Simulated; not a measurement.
# SrFeO2, a composed functional: a self-consistent calculation at fixed positions

Program: an electronic-structure code (development build), plane waves with its own PAW datasets. The cell is strained, with displaced atoms. It was generated, and needn't be a real material.

## Input

Lengths are in Å, energies in eV and positions fractional. Keys for the starting density, mixing and convergence are left out.

```yaml
crystal:
  lattice:
    - [3.938215, 0.022502, 0.090333]
    - [0.022502, 4.171327, -0.058813]
    - [0.078648, -0.051205, 3.661495]
  atoms:
    - { symbol: Sr, position: [0.500253, 0.489791, 0.457698], spin: 0.0 }
    - { symbol: Fe, position: [0.998702, 0.985033, 0.002929], spin: 4.0 }
    - { symbol: O, position: [0.500708, 0.006072, 0.98664], spin: 0.0 }
    - { symbol: O, position: [0.013796, 0.479945, 0.004226], spin: 0.0 }
kpoints:
  mp_grid: { grid: [5, 4, 5], shift: [0, 0, 0] }
magnetization:
  spin_polarized: true
scf:
  occupations: { method: fermi_dirac }
hamiltonian:
  pseudopotentials: { kind: paw }
  xc:
    exchange: pbe
    correlation: pbe
    exx: { coeff: 0.195, omega: 0.284 }
basis:
  ecutwfc: 420
```

## Result

- Free energy: -9163.1785 eV per cell, -2290.7946 eV per atom (its zero depends on the PAW datasets)
- Energy extrapolated to zero smearing: -9163.1774 eV per cell
- Valence electrons: 38
- k-points at the start of the run: 51
- Spin: collinear
- Total spin moment of the cell: about 4.0 μB

Electrons near each atom are the smooth valence density's integral over a sphere (radii in Å: Sr 1.40, Fe 1.40, O 0.95). The spheres may overlap, only waves up to 11 Å⁻¹ are summed, and the values aren't ionic charges. The spin moments are the program's own, from other spheres that don't overlap.

| Atom | Electrons | Spin moment, μB |
|---|---|---|
| Sr 1 | 8.04 | -0.01 |
| Fe 2 | 15.55 | 3.40 |
| O 3 | 5.70 | 0.16 |
| O 4 | 5.68 | 0.16 |

Long-wave Fourier components of the smooth valence density, as its integral over the cell times exp(-iG·r), in electrons:

| h k l | d, Å | Re | Im |
|---|---|---|---|
| 0 1 0 | 4.170 | 6.62 | -0.06 |
| 1 0 0 | 3.935 | 6.64 | -0.31 |
| 0 0 1 | 3.658 | 17.0 | -1.45 |
| 1 1 0 | 2.879 | 6.54 | 1.43 |
| 1 -1 0 | 2.845 | 6.59 | -0.44 |
| 0 1 -1 | 2.789 | 14.9 | -0.82 |
| 1 0 1 | 2.741 | 14.7 | 0.14 |
| 0 1 1 | 2.712 | 14.4 | 1.90 |
| 1 0 -1 | 2.621 | 14.1 | -0.62 |
| 1 -1 1 | 2.304 | -0.76 | -1.18 |
| 1 1 1 | 2.277 | -0.69 | -0.38 |
| 1 1 -1 | 2.248 | -0.70 | 1.94 |
| 1 -1 -1 | 2.191 | -0.36 | 1.10 |
| 0 2 0 | 2.085 | 17.5 | 2.54 |

This state isn't known to be the ground state.
